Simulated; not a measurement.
# LiAl2N6Br, PBE: a self-consistent calculation at fixed positions

Program: an electronic-structure code (development build), plane waves with its own PAW datasets. The cell is a known structure type with other elements put in, at an estimated volume. It was generated, and needn't be a real material.

## Input

Lengths are in Å, energies in eV and positions fractional. Keys for the starting density, mixing and convergence are left out.

```yaml
crystal:
  lattice:
    - [5.218959, 0.0, 0.0]
    - [-2.609479, 4.519754, 0.0]
    - [0.0, 0.0, 7.323578]
  atoms:
    - { symbol: Li, position: [0.0, 0.0, 0.0] }
    - { symbol: Al, position: [0.3333, 0.6667, 0.0] }
    - { symbol: Al, position: [0.6667, 0.3333, 0.0] }
    - { symbol: "N", position: [0.0, 0.63615, 0.1334] }
    - { symbol: "N", position: [0.36385, 0.36385, 0.1334] }
    - { symbol: "N", position: [0.63615, 0.0, 0.1334] }
    - { symbol: "N", position: [0.36385, 0.0, 0.8666] }
    - { symbol: "N", position: [0.63615, 0.63615, 0.8666] }
    - { symbol: "N", position: [0.0, 0.36385, 0.8666] }
    - { symbol: Br, position: [0.0, 0.0, 0.5] }
kpoints:
  mp_grid: { grid: [4, 4, 3], shift: [0.0, 0.0, 0.0] }
magnetization:
  spin_polarized: false
scf:
  occupations: { method: fermi_dirac }
  lower_state_search: "off"
hamiltonian:
  pseudopotentials: { kind: paw }
  xc: pbe
basis:
  ecutwfc: 420
```

## Result

- Free energy: -6352.3203 eV per cell, -635.2320 eV per atom (its zero depends on the PAW datasets)
- Energy extrapolated to zero smearing: -6352.1805 eV per cell
- Valence electrons: 46
- k-points at the start of the run: 17
- Spin: not polarised

Electrons near each atom are the smooth valence density's integral over a sphere (radii in Å: Li 1.40, Al 1.40, N 1.02, Br 1.40). The spheres may overlap, only waves up to 11 Å⁻¹ are summed, and the values aren't ionic charges.

| Atom | Electrons |
|---|---|
| Li 1 | 3.38 |
| Al 2 | 3.82 |
| Al 3 | 3.82 |
| N 4 | 4.51 |
| N 5 | 4.51 |
| N 6 | 4.51 |
| N 7 | 4.51 |
| N 8 | 4.51 |
| N 9 | 4.51 |
| Br 10 | 5.70 |

Long-wave Fourier components of the smooth valence density, as its integral over the cell times exp(-iG·r), in electrons:

| h k l | d, Å | Re | Im |
|---|---|---|---|
| 0 0 1 | 7.324 | 19.8 | 0.00 |
| 0 1 0 | 4.520 | 2.88 | 0.00 |
| 1 0 0 | 4.520 | 2.88 | 0.00 |
| 1 -1 0 | 4.520 | 2.88 | 0.00 |
| 0 1 1 | 3.846 | -4.52 | 0.00 |
| 0 1 -1 | 3.846 | -4.52 | 0.00 |
| 1 0 1 | 3.846 | -4.52 | 0.00 |
| 1 0 -1 | 3.846 | -4.52 | 0.00 |
| 1 -1 1 | 3.846 | -4.52 | 0.00 |
| 1 -1 -1 | 3.846 | -4.52 | 0.00 |
| 0 0 2 | 3.662 | 5.49 | 0.00 |
| 0 1 2 | 2.845 | 4.14 | 0.00 |
| 0 1 -2 | 2.845 | 4.14 | 0.00 |
| 1 0 2 | 2.845 | 4.14 | 0.00 |

This state isn't known to be the ground state.
